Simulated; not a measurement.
# Sn3Li6Au3, PBE: a self-consistent calculation at fixed positions

Program: an electronic-structure code (development build), plane waves with its own PAW datasets. The cell is a slab in vacuum. It was generated, and needn't be a real material.

## Input

Lengths are in Å, energies in eV and positions fractional. Keys for the starting density, mixing and convergence are left out.

```yaml
crystal:
  lattice:
    - [4.583171, 0.0, 0.0]
    - [2.357486, 3.98812, 0.0]
    - [0.0, 0.0, 27.31750749]
  atoms:
    - { symbol: Sn, position: [0.099592, 0.171823, 0.35261902] }
    - { symbol: Sn, position: [0.397131, 0.51075, 0.47124312] }
    - { symbol: Sn, position: [0.809103, 0.82516, 0.62404875] }
    - { symbol: Li, position: [0.728763, 0.80311, 0.40865041] }
    - { symbol: Li, position: [0.071712, 0.142228, 0.54750875] }
    - { symbol: Li, position: [0.413602, 0.443919, 0.68884423] }
    - { symbol: Li, position: [0.411167, 0.460546, 0.38521626] }
    - { symbol: Li, position: [0.7548, 0.857177, 0.52432388] }
    - { symbol: Li, position: [0.171988, 0.098967, 0.68099183] }
    - { symbol: Au, position: [0.869331, 0.739328, 0.31115577] }
    - { symbol: Au, position: [0.109691, 0.213262, 0.44872928] }
    - { symbol: Au, position: [0.477377, 0.38383, 0.58015225] }
kpoints:
  mp_grid: { grid: [5, 5, 1], shift: [0.5, 0.5, 0.0] }
magnetization:
  spin_polarized: false
scf:
  occupations: { method: fermi_dirac }
  lower_state_search: "off"
hamiltonian:
  pseudopotentials: { kind: paw }
  xc: pbe
efield:
  axis: 3
  dipole_correction: true
  amplitude: -0.26
basis:
  ecutwfc: 420
```

## Result

- Free energy: -58750.2146 eV per cell, -4895.8512 eV per atom (its zero depends on the PAW datasets)
- Energy extrapolated to zero smearing: -58750.1483 eV per cell
- Valence electrons: 117
- k-points at the start of the run: 13
- Spin: not polarised

Electrons near each atom are the smooth valence density's integral over a sphere (radii in Å: Sn 1.40, Li 1.40, Au 1.40). The spheres may overlap, only waves up to 11 Å⁻¹ are summed, and the values aren't ionic charges.

| Atom | Electrons |
|---|---|
| Sn 1 | 12.36 |
| Sn 2 | 12.45 |
| Sn 3 | 12.30 |
| Li 4 | 2.87 |
| Li 5 | 2.79 |
| Li 6 | 2.50 |
| Li 7 | 3.03 |
| Li 8 | 2.75 |
| Li 9 | 2.50 |
| Au 10 | 17.77 |
| Au 11 | 18.08 |
| Au 12 | 17.90 |

Long-wave Fourier components of the smooth valence density, as its integral over the cell times exp(-iG·r), in electrons:

| h k l | d, Å | Re | Im |
|---|---|---|---|
| 0 0 1 | 27.317 | -86.3 | -15.0 |
| 0 0 2 | 13.659 | 23.3 | 11.4 |
| 0 0 3 | 9.106 | 18.1 | 5.03 |
| 0 0 4 | 6.829 | -17.2 | -11.1 |
| 0 0 5 | 5.463 | -0.79 | -4.38 |
| 0 0 6 | 4.553 | 3.76 | 27.2 |
| 1 1 0 | 4.002 | -8.64 | 11.1 |
| 0 1 0 | 3.988 | -8.05 | -8.86 |
| 1 1 1 | 3.960 | -10.3 | 6.31 |
| 1 1 -1 | 3.960 | 12.0 | -18.7 |
| 0 1 1 | 3.946 | 11.6 | 11.3 |
| 0 1 -1 | 3.946 | 5.85 | 16.5 |
| 1 0 0 | 3.945 | 9.36 | -3.86 |
| 1 0 1 | 3.905 | -2.94 | -12.2 |

This state isn't known to be the ground state.
